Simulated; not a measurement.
# BrBiS2, a composed functional: a self-consistent calculation at fixed positions

Program: an electronic-structure code (development build), plane waves with its own PAW datasets. The cell is a known structure type with other elements put in, then strained and with its atoms displaced. It was generated, and needn't be a real material.

## Input

Lengths are in Å, energies in eV and positions fractional. Keys for the starting density, mixing and convergence are left out.

```yaml
crystal:
  lattice:
    - [2.024304, 3.587516, -0.003419]
    - [-2.03062, 3.591163, -0.043109]
    - [0.072611, -2.440614, 7.819237]
  atoms:
    - { symbol: Br, position: [0.527622, 0.540208, 0.506747] }
    - { symbol: Bi, position: [0.974116, 0.976036, 0.99206] }
    - { symbol: S, position: [0.248265, 0.271787, 0.768326] }
    - { symbol: S, position: [0.745857, 0.720305, 0.214706] }
kpoints:
  mp_grid: { grid: [5, 5, 3], shift: [0.0, 0.0, 0.0] }
magnetization:
  spin_polarized: false
scf:
  occupations: { method: methfessel_paxton, width: 0.0166 }
  lower_state_search: "off"
hamiltonian:
  pseudopotentials: { kind: paw }
  xc: { exchange: r2scan, correlation: pbesol }
basis:
  ecutwfc: 500
```

## Result

- Free energy: -17041.0399 eV per cell, -4260.2600 eV per atom (its zero depends on the PAW datasets)
- Energy extrapolated to zero smearing: -17041.0399 eV per cell
- Valence electrons: 34
- k-points at the start of the run: 38
- Spin: not polarised

Electrons near each atom are the smooth valence density's integral over a sphere (radii in Å: Br 1.40, Bi 1.40, S 1.32). The spheres may overlap, only waves up to 11 Å⁻¹ are summed, and the values aren't ionic charges.

| Atom | Electrons |
|---|---|
| Br 1 | 5.84 |
| Bi 2 | 12.51 |
| S 3 | 5.04 |
| S 4 | 5.03 |

Long-wave Fourier components of the smooth valence density, as its integral over the cell times exp(-iG·r), in electrons:

| h k l | d, Å | Re | Im |
|---|---|---|---|
| 0 0 1 | 7.802 | 8.80 | 1.00 |
| 0 0 2 | 3.901 | 7.07 | -0.10 |
| 1 1 -1 | 3.554 | 5.42 | 3.68 |
| 1 0 0 | 3.494 | 5.30 | 2.05 |
| 0 1 0 | 3.482 | 4.37 | 2.19 |
| 1 1 0 | 3.419 | 5.39 | 1.04 |
| 0 1 -1 | 3.403 | 5.86 | 0.35 |
| 1 0 -1 | 3.368 | 5.97 | 0.76 |
| 1 1 -2 | 3.077 | 15.8 | 0.37 |
| 1 0 1 | 3.035 | 15.7 | 1.41 |
| 0 1 1 | 2.994 | 15.1 | 1.09 |
| 0 1 -2 | 2.851 | 3.98 | 0.87 |
| 1 1 1 | 2.831 | 2.99 | 3.59 |
| 1 0 -2 | 2.804 | 3.27 | 0.81 |

This state isn't known to be the ground state.
